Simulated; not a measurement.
# Y2Na4F8, a composed functional: a self-consistent calculation at fixed positions

Program: an electronic-structure code (development build), plane waves with its own PAW datasets. The cell is a known structure type with other elements put in, at an estimated volume. It was generated, and needn't be a real material.

## Input

Lengths are in Å, energies in eV and positions fractional. Keys for the starting density, mixing and convergence are left out.

```yaml
crystal:
  lattice:
    - [3.533297, 0.0, 0.0]
    - [0.0, 10.077494, 0.0]
    - [-0.297259, 0.0, 5.971134]
  atoms:
    - { symbol: "Y", position: [0.0, 0.0, 0.0] }
    - { symbol: "Y", position: [0.0, 0.5, 0.5] }
    - { symbol: Na, position: [0.5128, 0.1826, 0.4272] }
    - { symbol: Na, position: [0.4872, 0.6826, 0.0728] }
    - { symbol: Na, position: [0.4872, 0.8174, 0.5728] }
    - { symbol: Na, position: [0.5128, 0.3174, 0.9272] }
    - { symbol: F, position: [0.5627, 0.4507, 0.2619] }
    - { symbol: F, position: [0.4373, 0.9507, 0.2381] }
    - { symbol: F, position: [0.4373, 0.5493, 0.7381] }
    - { symbol: F, position: [0.5627, 0.0493, 0.7619] }
    - { symbol: F, position: [0.0061, 0.1922, 0.1367] }
    - { symbol: F, position: [0.9939, 0.6922, 0.3633] }
    - { symbol: F, position: [0.9939, 0.8078, 0.8633] }
    - { symbol: F, position: [0.0061, 0.3078, 0.6367] }
kpoints:
  mp_grid: { grid: [5, 2, 3], shift: [0.0, 0.5, 0.0] }
magnetization:
  spin_polarized: false
scf:
  occupations: { method: methfessel_paxton, width: 0.0392 }
  lower_state_search: "off"
hamiltonian:
  pseudopotentials: { kind: paw }
  xc: { exchange: r2scan, correlation: pbesol }
basis:
  ecutwfc: 500
```

## Result

- Free energy: -20205.2142 eV per cell, -1443.2296 eV per atom (its zero depends on the PAW datasets)
- Energy extrapolated to zero smearing: -20205.2140 eV per cell
- Valence electrons: 114
- k-points at the start of the run: 8
- Spin: not polarised

Electrons near each atom are the smooth valence density's integral over a sphere (radii in Å: Y 1.40, Na 1.40, F 0.96). The spheres may overlap, only waves up to 11 Å⁻¹ are summed, and the values aren't ionic charges.

| Atom | Electrons |
|---|---|
| Y 1 | 9.12 |
| Y 2 | 9.12 |
| Na 3 | 8.26 |
| Na 4 | 8.26 |
| Na 5 | 8.26 |
| Na 6 | 8.26 |
| F 7 | 6.77 |
| F 8 | 6.77 |
| F 9 | 6.77 |
| F 10 | 6.77 |
| F 11 | 6.78 |
| F 12 | 6.78 |
| F 13 | 6.78 |
| F 14 | 6.78 |

Long-wave Fourier components of the smooth valence density, as its integral over the cell times exp(-iG·r), in electrons:

| h k l | d, Å | Re | Im |
|---|---|---|---|
| 0 1 1 | 5.137 | 12.2 | 0.00 |
| 0 1 -1 | 5.137 | 12.2 | 0.00 |
| 0 2 0 | 5.039 | -3.01 | 0.00 |
| 0 2 1 | 3.851 | -7.72 | 0.00 |
| 0 2 -1 | 3.851 | 7.72 | 0.00 |
| 1 0 0 | 3.529 | -13.8 | 0.00 |
| 1 1 0 | 3.331 | 3.93 | 0.00 |
| 1 -1 0 | 3.331 | -3.93 | 0.00 |
| 0 0 2 | 2.986 | 1.59 | 0.00 |
| 1 1 -1 | 2.969 | 31.7 | 0.00 |
| 1 -1 -1 | 2.969 | 31.7 | 0.00 |
| 0 3 1 | 2.928 | 21.2 | 0.00 |
| 0 3 -1 | 2.928 | 21.2 | 0.00 |
| 1 2 0 | 2.890 | -5.09 | 0.00 |

This state isn't known to be the ground state.
